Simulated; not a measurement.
# V2Ag2Se2, r2SCAN: a self-consistent calculation at fixed positions

Program: an electronic-structure code (development build), plane waves with its own PAW datasets. The cell is a known structure type with other elements put in, then strained and with its atoms displaced. It was generated, and needn't be a real material.

## Input

Lengths are in Å, energies in eV and positions fractional. Keys for the starting density, mixing and convergence are left out.

```yaml
crystal:
  lattice:
    - [4.259797, 0.015898, 0.016631]
    - [0.015762, 4.16606, 0.07191]
    - [0.025564, 0.111487, 6.287368]
  atoms:
    - { symbol: V, position: [0.260756, 0.732009, 0.090349] }
    - { symbol: V, position: [0.756535, 0.248568, 0.898196] }
    - { symbol: Ag, position: [0.255474, 0.250342, 0.441797] }
    - { symbol: Ag, position: [0.75155, 0.755951, 0.546244] }
    - { symbol: Se, position: [0.253102, 0.245878, 0.869035] }
    - { symbol: Se, position: [0.759993, 0.75, 0.130572] }
kpoints:
  mp_grid: { grid: [4, 4, 3], shift: [0.5, 0.0, 0.0] }
magnetization:
  spin_polarized: false
scf:
  occupations: { method: gaussian, width: 0.0583 }
  lower_state_search: "off"
hamiltonian:
  pseudopotentials: { kind: paw }
  xc: r2scan
basis:
  ecutwfc: 500
```

## Result

- Free energy: -31996.3893 eV per cell, -5332.7315 eV per atom (its zero depends on the PAW datasets)
- Energy extrapolated to zero smearing: -31996.3824 eV per cell
- Valence electrons: 96
- k-points at the start of the run: 24
- Spin: not polarised

Electrons near each atom are the smooth valence density's integral over a sphere (radii in Å: V 1.40, Ag 1.40, Se 1.40). The spheres may overlap, only waves up to 11 Å⁻¹ are summed, and the values aren't ionic charges.

| Atom | Electrons |
|---|---|
| V 1 | 12.75 |
| V 2 | 12.74 |
| Ag 3 | 17.97 |
| Ag 4 | 17.99 |
| Se 5 | 15.73 |
| Se 6 | 15.70 |

Long-wave Fourier components of the smooth valence density, as its integral over the cell times exp(-iG·r), in electrons:

| h k l | d, Å | Re | Im |
|---|---|---|---|
| 0 0 1 | 6.284 | 6.14 | -0.51 |
| 1 0 0 | 4.260 | -0.09 | 0.00 |
| 0 1 0 | 4.164 | -0.20 | -0.08 |
| 1 0 1 | 3.539 | -1.71 | -0.65 |
| 0 1 1 | 3.528 | 17.9 | 1.05 |
| 1 0 -1 | 3.513 | 2.59 | -0.77 |
| 0 1 -1 | 3.417 | -19.7 | -0.97 |
| 0 0 2 | 3.142 | 25.1 | 1.98 |
| 1 1 0 | 2.989 | -30.2 | 1.80 |
| 1 -1 0 | 2.967 | 30.2 | 0.71 |
| 1 1 1 | 2.732 | 21.9 | 0.82 |
| 1 -1 -1 | 2.703 | -20.9 | 2.10 |
| 1 1 -1 | 2.667 | 19.8 | -1.67 |
| 1 -1 1 | 2.663 | -20.3 | -0.54 |

This state isn't known to be the ground state.
